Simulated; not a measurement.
# Yb2BaNiO5, PBE: a self-consistent calculation at fixed positions

Program: an electronic-structure code (development build), plane waves with its own PAW datasets. The cell is a known structure type with other elements put in, at an estimated volume. It was generated, and needn't be a real material.

## Input

Lengths are in Å, energies in eV and positions fractional. Keys for the starting density, mixing and convergence are left out.

```yaml
crystal:
  lattice:
    - [0.0, 5.69636825, 0.0]
    - [3.71717167, 0.0, 0.0]
    - [1.85858584, 2.84818362, -5.60492133]
  atoms:
    - { symbol: Yb, position: [0.7022, 0.2022, 0.5956] }
    - { symbol: Yb, position: [0.2978, 0.7978, 0.4044] }
    - { symbol: Ba, position: [0.0, 0.0, 0.0] }
    - { symbol: Ni, position: [0.5, 0.5, 0.0] }
    - { symbol: O, position: [0.1103, 0.3504, 0.2992] }
    - { symbol: O, position: [0.5905, 0.3504, 0.2992] }
    - { symbol: O, position: [0.8897, 0.6496, 0.7008] }
    - { symbol: O, position: [0.4095, 0.6496, 0.7008] }
    - { symbol: O, position: [0.5, 0.0, 0.0] }
kpoints:
  mp_grid: { grid: [4, 5, 3], shift: [0.0, 0.0, 0.0] }
magnetization:
  spin_polarized: true
scf:
  occupations: { method: fermi_dirac }
hamiltonian:
  pseudopotentials: { kind: paw }
  xc: pbe
total_charge: 2
basis:
  ecutwfc: 420
```

## Result

- Free energy: -42250.8366 eV per cell, -4694.5374 eV per atom (its zero depends on the PAW datasets)
- Energy extrapolated to zero smearing: -42250.6212 eV per cell
- Valence electrons: 104
- k-points at the start of the run: 31
- Spin: collinear
- Total spin moment of the cell: about 1.9 μB

Electrons near each atom are the smooth valence density's integral over a sphere (radii in Å: Yb 1.40, Ba 1.40, Ni 1.38, O 0.95). The spheres may overlap, only waves up to 11 Å⁻¹ are summed, and the values aren't ionic charges. The spin moments are the program's own, from other spheres that don't overlap.

| Atom | Electrons | Spin moment, μB |
|---|---|---|
| Yb 1 | 21.96 | 0.85 |
| Yb 2 | 21.96 | 0.85 |
| Ba 3 | 7.28 | 0.00 |
| Ni 4 | 17.91 | -0.34 |
| O 5 | 5.55 | 0.14 |
| O 6 | 5.55 | 0.14 |
| O 7 | 5.55 | 0.14 |
| O 8 | 5.55 | 0.14 |
| O 9 | 5.69 | 0.03 |

Long-wave Fourier components of the smooth valence density, as its integral over the cell times exp(-iG·r), in electrons:

| h k l | d, Å | Re | Im |
|---|---|---|---|
| 0 0 1 | 5.605 | -12.4 | 0.00 |
| 1 0 1 | 5.078 | -27.6 | 0.00 |
| 1 0 0 | 5.078 | -27.6 | 0.00 |
| 0 1 0 | 3.528 | -6.02 | 0.00 |
| 0 1 1 | 3.528 | -6.02 | 0.00 |
| 1 0 2 | 3.124 | 12.8 | 0.00 |
| 1 0 -1 | 3.124 | 12.8 | 0.00 |
| 1 1 1 | 3.113 | -19.5 | 0.00 |
| 1 -1 0 | 3.113 | -19.5 | 0.00 |
| 2 0 1 | 2.848 | 34.8 | 0.00 |
| 0 0 2 | 2.803 | 17.5 | 0.00 |
| 1 1 0 | 2.721 | 36.4 | 0.00 |
| 1 1 2 | 2.721 | 36.4 | 0.00 |
| 1 -1 1 | 2.721 | 36.4 | 0.00 |

This state isn't known to be the ground state.
